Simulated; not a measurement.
# PdAuTl4, PBE: a self-consistent calculation at fixed positions

Program: an electronic-structure code (development build), plane waves with its own PAW datasets. The cell is a crystal's, with a point defect. It was generated, and needn't be a real material.

## Input

Lengths are in Å, energies in eV and positions fractional. Keys for the starting density, mixing and convergence are left out.

```yaml
crystal:
  lattice:
    - [0.025762, -0.00355, 5.415248]
    - [3.66977, -3.559212, 2.726624]
    - [3.697367, 3.61257, -2.693226]
  atoms:
    - { symbol: Pd, position: [0.190504, 0.019679, 0.907269] }
    - { symbol: Au, position: [0.748273, 0.016683, 0.025854] }
    - { symbol: Tl, position: [0.679892, 0.480408, 0.84049] }
    - { symbol: Tl, position: [0.106781, 0.205963, 0.484269] }
    - { symbol: Tl, position: [0.304266, 0.538316, 0.233961] }
    - { symbol: Tl, position: [0.830865, 0.799819, 0.475938] }
kpoints:
  mp_grid: { grid: [4, 4, 4], shift: [0.5, 0.5, 0.0] }
magnetization:
  spin_polarized: false
scf:
  occupations: { method: fermi_dirac }
  lower_state_search: "off"
hamiltonian:
  pseudopotentials: { kind: paw }
  xc: pbe
basis:
  ecutwfc: 420
```

## Result

- Free energy: -65898.5563 eV per cell, -10983.0927 eV per atom (its zero depends on the PAW datasets)
- Energy extrapolated to zero smearing: -65898.5103 eV per cell
- Valence electrons: 89
- k-points at the start of the run: 32
- Spin: not polarised

Electrons near each atom are the smooth valence density's integral over a sphere (radii in Å: Pd 1.40, Au 1.40, Tl 1.40). The spheres may overlap, only waves up to 11 Å⁻¹ are summed, and the values aren't ionic charges.

| Atom | Electrons |
|---|---|
| Pd 1 | 17.27 |
| Au 2 | 17.87 |
| Tl 3 | 11.30 |
| Tl 4 | 11.33 |
| Tl 5 | 11.28 |
| Tl 6 | 11.30 |

Long-wave Fourier components of the smooth valence density, as its integral over the cell times exp(-iG·r), in electrons:

| h k l | d, Å | Re | Im |
|---|---|---|---|
| 0 0 1 | 5.175 | 14.9 | 1.82 |
| 0 1 0 | 5.100 | 17.0 | -2.50 |
| 1 1 0 | 4.383 | 5.17 | -1.08 |
| 1 0 -1 | 4.344 | -4.61 | 3.54 |
| 1 1 -1 | 4.324 | -7.28 | -0.88 |
| 1 0 0 | 4.318 | 9.87 | 3.39 |
| 0 1 1 | 3.683 | 18.4 | 2.60 |
| 0 1 -1 | 3.584 | 10.4 | -8.50 |
| 1 1 1 | 2.825 | 30.2 | 2.42 |
| 1 0 -2 | 2.806 | 6.94 | 7.69 |
| 1 2 0 | 2.802 | -17.2 | -1.51 |
| 1 0 1 | 2.785 | -9.32 | 4.31 |
| 1 -1 -1 | 2.780 | -25.5 | -5.07 |
| 1 1 -2 | 2.778 | -28.2 | -0.86 |

This state isn't known to be the ground state.
